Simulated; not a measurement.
# Cs2FeF6Na, PBE: a self-consistent calculation at fixed positions

Program: an electronic-structure code (development build), plane waves with its own PAW datasets. The cell is strained, with displaced atoms. It was generated, and needn't be a real material.

## Input

Lengths are in Å, energies in eV and positions fractional. Keys for the starting density, mixing and convergence are left out.

```yaml
crystal:
  lattice:
    - [-0.015855, 4.390407, 4.416088]
    - [4.392337, 0.045827, 4.354406]
    - [4.46223, 4.398617, -0.024065]
  atoms:
    - { symbol: Cs, position: [0.235188, 0.246296, 0.250762] }
    - { symbol: Cs, position: [0.758612, 0.734228, 0.771002] }
    - { symbol: Fe, position: [0.999708, 0.991675, 0.026726] }
    - { symbol: F, position: [0.762264, 0.232317, 0.244442] }
    - { symbol: F, position: [0.227306, 0.762867, 0.243317] }
    - { symbol: F, position: [0.200484, 0.787887, 0.795383] }
    - { symbol: F, position: [0.77007, 0.231636, 0.778622] }
    - { symbol: F, position: [0.238006, 0.238049, 0.756961] }
    - { symbol: F, position: [0.794879, 0.769666, 0.218106] }
    - { symbol: Na, position: [0.499242, 0.502946, 0.498353] }
kpoints:
  mp_grid: { grid: [4, 4, 4], shift: [0.0, 0.0, 0.5] }
magnetization:
  spin_polarized: false
scf:
  occupations: { method: fermi_dirac }
  lower_state_search: "off"
hamiltonian:
  pseudopotentials: { kind: paw }
  xc: pbe
basis:
  ecutwfc: 420
```

## Result

- Free energy: -22166.1556 eV per cell, -2216.6156 eV per atom (its zero depends on the PAW datasets)
- Energy extrapolated to zero smearing: -22166.0212 eV per cell
- Valence electrons: 85
- k-points at the start of the run: 32
- Spin: not polarised

Electrons near each atom are the smooth valence density's integral over a sphere (radii in Å: Cs 1.40, Fe 1.40, F 0.96, Na 1.40). The spheres may overlap, only waves up to 11 Å⁻¹ are summed, and the values aren't ionic charges.

| Atom | Electrons |
|---|---|
| Cs 1 | 6.71 |
| Cs 2 | 6.71 |
| Fe 3 | 15.88 |
| F 4 | 6.67 |
| F 5 | 6.68 |
| F 6 | 6.67 |
| F 7 | 6.65 |
| F 8 | 6.65 |
| F 9 | 6.69 |
| Na 10 | 8.29 |

Long-wave Fourier components of the smooth valence density, as the integral over the cell of the density times exp(-iG·r), in electrons:

| h k l | d, Å | Re | Im |
|---|---|---|---|
| 0 0 1 | 5.120 | 11.6 | -2.59 |
| 1 0 0 | 5.108 | 13.4 | 0.07 |
| 1 1 1 | 5.084 | 10.5 | -1.90 |
| 0 1 0 | 5.014 | 10.3 | 0.57 |
| 0 1 1 | 4.434 | 23.7 | 0.79 |
| 1 1 0 | 4.396 | 23.5 | 2.35 |
| 1 0 1 | 4.371 | 23.2 | -1.23 |
| 1 0 -1 | 3.153 | 15.0 | 2.77 |
| 1 1 2 | 3.132 | 14.1 | 0.17 |
| 2 1 1 | 3.114 | 14.4 | 1.45 |
| 1 -1 0 | 3.094 | 14.4 | -3.36 |
| 1 2 1 | 3.092 | 14.3 | 1.59 |
| 0 1 -1 | 3.086 | 13.5 | 4.00 |
| 0 1 2 | 2.690 | 1.39 | -1.36 |

This state isn't known to be the ground state. Spin polarisation was switched off, and a magnetic state may lie much lower.
